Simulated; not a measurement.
# H4Se6Ge2, a composed functional: a self-consistent calculation at fixed positions

Program: an electronic-structure code (development build), plane waves with its own PAW datasets. The cell is a known structure type with other elements put in, at an estimated volume. It was generated, and needn't be a real material.

## Input

Lengths are in Å, energies in eV and positions fractional. Keys for the starting density, mixing and convergence are left out.

```yaml
crystal:
  lattice:
    - [5.732221, 3.441471, 0.0]
    - [5.732221, -3.441471, 0.0]
    - [0.0, 0.0, -6.168299]
  atoms:
    - { symbol: H, position: [0.998, 0.306, 0.027] }
    - { symbol: H, position: [0.002, 0.694, 0.527] }
    - { symbol: H, position: [0.694, 0.002, 0.027] }
    - { symbol: H, position: [0.306, 0.998, 0.527] }
    - { symbol: Se, position: [0.319, 0.681, 0.689] }
    - { symbol: Se, position: [0.681, 0.319, 0.189] }
    - { symbol: Se, position: [0.948, 0.336, 0.596] }
    - { symbol: Se, position: [0.052, 0.664, 0.096] }
    - { symbol: Se, position: [0.664, 0.052, 0.596] }
    - { symbol: Se, position: [0.336, 0.948, 0.096] }
    - { symbol: Ge, position: [0.405, 0.595, 0.048] }
    - { symbol: Ge, position: [0.595, 0.405, 0.548] }
kpoints:
  mp_grid: { grid: [3, 3, 3], shift: [0.0, 0.0, 0.5] }
magnetization:
  spin_polarized: false
scf:
  occupations: { method: fermi_dirac }
  lower_state_search: "off"
hamiltonian:
  pseudopotentials: { kind: paw }
  xc: { exchange: r2scan, correlation: pbe }
basis:
  ecutwfc: 500
```

## Result

- Free energy: -41523.7931 eV per cell, -3460.3161 eV per atom (its zero depends on the PAW datasets)
- Energy extrapolated to zero smearing: -41523.7697 eV per cell
- Valence electrons: 128
- k-points at the start of the run: 8
- Spin: not polarised

Electrons near each atom are the smooth valence density's integral over a sphere (radii in Å: H 0.66, Se 1.40, Ge 1.40). The spheres may overlap, only waves up to 11 Å⁻¹ are summed, and the values aren't ionic charges.

| Atom | Electrons |
|---|---|
| H 1 | 0.40 |
| H 2 | 0.40 |
| H 3 | 0.40 |
| H 4 | 0.40 |
| Se 5 | 15.34 |
| Se 6 | 15.34 |
| Se 7 | 15.01 |
| Se 8 | 15.01 |
| Se 9 | 15.01 |
| Se 10 | 15.01 |
| Ge 11 | 13.82 |
| Ge 12 | 13.82 |

Long-wave Fourier components of the smooth valence density, as its integral over the cell times exp(-iG·r), in electrons:

| h k l | d, Å | Re | Im |
|---|---|---|---|
| 0 1 0 | 5.901 | -18.8 | 0.00 |
| 1 0 0 | 5.901 | -18.8 | 0.00 |
| 1 1 0 | 5.732 | 39.4 | 0.00 |
| 0 1 1 | 4.264 | -0.81 | 27.2 |
| 0 1 -1 | 4.264 | 0.81 | 27.2 |
| 1 0 1 | 4.264 | 0.81 | -27.2 |
| 1 0 -1 | 4.264 | -0.81 | -27.2 |
| 1 -1 0 | 3.442 | -44.8 | 0.00 |
| 1 2 0 | 3.341 | -42.1 | 0.00 |
| 2 1 0 | 3.341 | -42.1 | 0.00 |
| 0 0 2 | 3.084 | 17.9 | -68.3 |
| 1 -1 1 | 3.005 | -25.8 | -10.2 |
| 1 -1 -1 | 3.005 | 25.8 | -10.2 |
| 0 2 0 | 2.951 | 0.56 | 0.00 |

This state isn't known to be the ground state.
